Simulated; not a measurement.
# Yb6Sb2Fe, PBE: a self-consistent calculation at fixed positions

Program: an electronic-structure code (development build), plane waves with its own PAW datasets. The cell is a known structure type with other elements put in, then strained and with its atoms displaced. It was generated, and needn't be a real material.

## Input

Lengths are in Å, energies in eV and positions fractional. Keys for the starting density, mixing and convergence are left out.

```yaml
crystal:
  lattice:
    - [4.100255, 6.646318, -0.397292]
    - [-4.040961, 6.612084, -0.428385]
    - [0.016135, -0.247369, 4.243749]
  atoms:
    - { symbol: Yb, position: [0.242788, 0.761888, 0.993835] }
    - { symbol: Yb, position: [0.776858, 0.98176, 0.996093] }
    - { symbol: Yb, position: [0.003894, 0.226153, 0.990136] }
    - { symbol: Sb, position: [0.323596, 0.335713, 0.000345] }
    - { symbol: Sb, position: [0.665759, 0.655824, 0.010458] }
    - { symbol: Yb, position: [0.597149, 0.402682, 0.482688] }
    - { symbol: Yb, position: [0.382949, 0.008993, 0.500348] }
    - { symbol: Yb, position: [0.985168, 0.601287, 0.51748] }
    - { symbol: Fe, position: [0.009242, 0.986366, 0.493023] }
kpoints:
  mp_grid: { grid: [3, 3, 4], shift: [0.5, 0.0, 0.5] }
magnetization:
  spin_polarized: false
scf:
  occupations: { method: fermi_dirac }
  lower_state_search: "off"
hamiltonian:
  pseudopotentials: { kind: paw }
  xc: pbe
basis:
  ecutwfc: 420
```

## Result

- Free energy: -100222.8873 eV per cell, -11135.8764 eV per atom (its zero depends on the PAW datasets)
- Energy extrapolated to zero smearing: -100222.5516 eV per cell
- Valence electrons: 190
- k-points at the start of the run: 18
- Spin: not polarised

Electrons near each atom are the smooth valence density's integral over a sphere (radii in Å: Yb 1.40, Sb 1.40, Fe 1.40). The spheres may overlap, only waves up to 11 Å⁻¹ are summed, and the values aren't ionic charges.

| Atom | Electrons |
|---|---|
| Yb 1 | 22.19 |
| Yb 2 | 22.18 |
| Yb 3 | 22.20 |
| Sb 4 | 13.33 |
| Sb 5 | 13.35 |
| Yb 6 | 22.06 |
| Yb 7 | 22.07 |
| Yb 8 | 22.07 |
| Fe 9 | 15.67 |

Long-wave Fourier components of the smooth valence density, as its integral over the cell times exp(-iG·r), in electrons:

| h k l | d, Å | Re | Im |
|---|---|---|---|
| 1 0 0 | 6.956 | 16.6 | -2.26 |
| 0 1 0 | 6.898 | 13.7 | 2.81 |
| 1 1 0 | 6.594 | 13.9 | -3.27 |
| 0 0 1 | 4.220 | 9.24 | 1.12 |
| 1 -1 0 | 4.070 | 3.96 | -11.2 |
| 2 1 0 | 3.883 | -10.8 | 5.74 |
| 1 2 0 | 3.853 | -6.14 | -3.40 |
| 1 1 -1 | 3.766 | 11.2 | 3.88 |
| 0 1 -1 | 3.718 | 11.0 | 0.98 |
| 1 0 -1 | 3.701 | 8.03 | -4.80 |
| 1 0 1 | 3.521 | 11.5 | 4.38 |
| 0 1 1 | 3.493 | 8.14 | 2.06 |
| 2 0 0 | 3.478 | 9.99 | 5.52 |
| 0 2 0 | 3.449 | 15.3 | 0.81 |

This state isn't known to be the ground state.
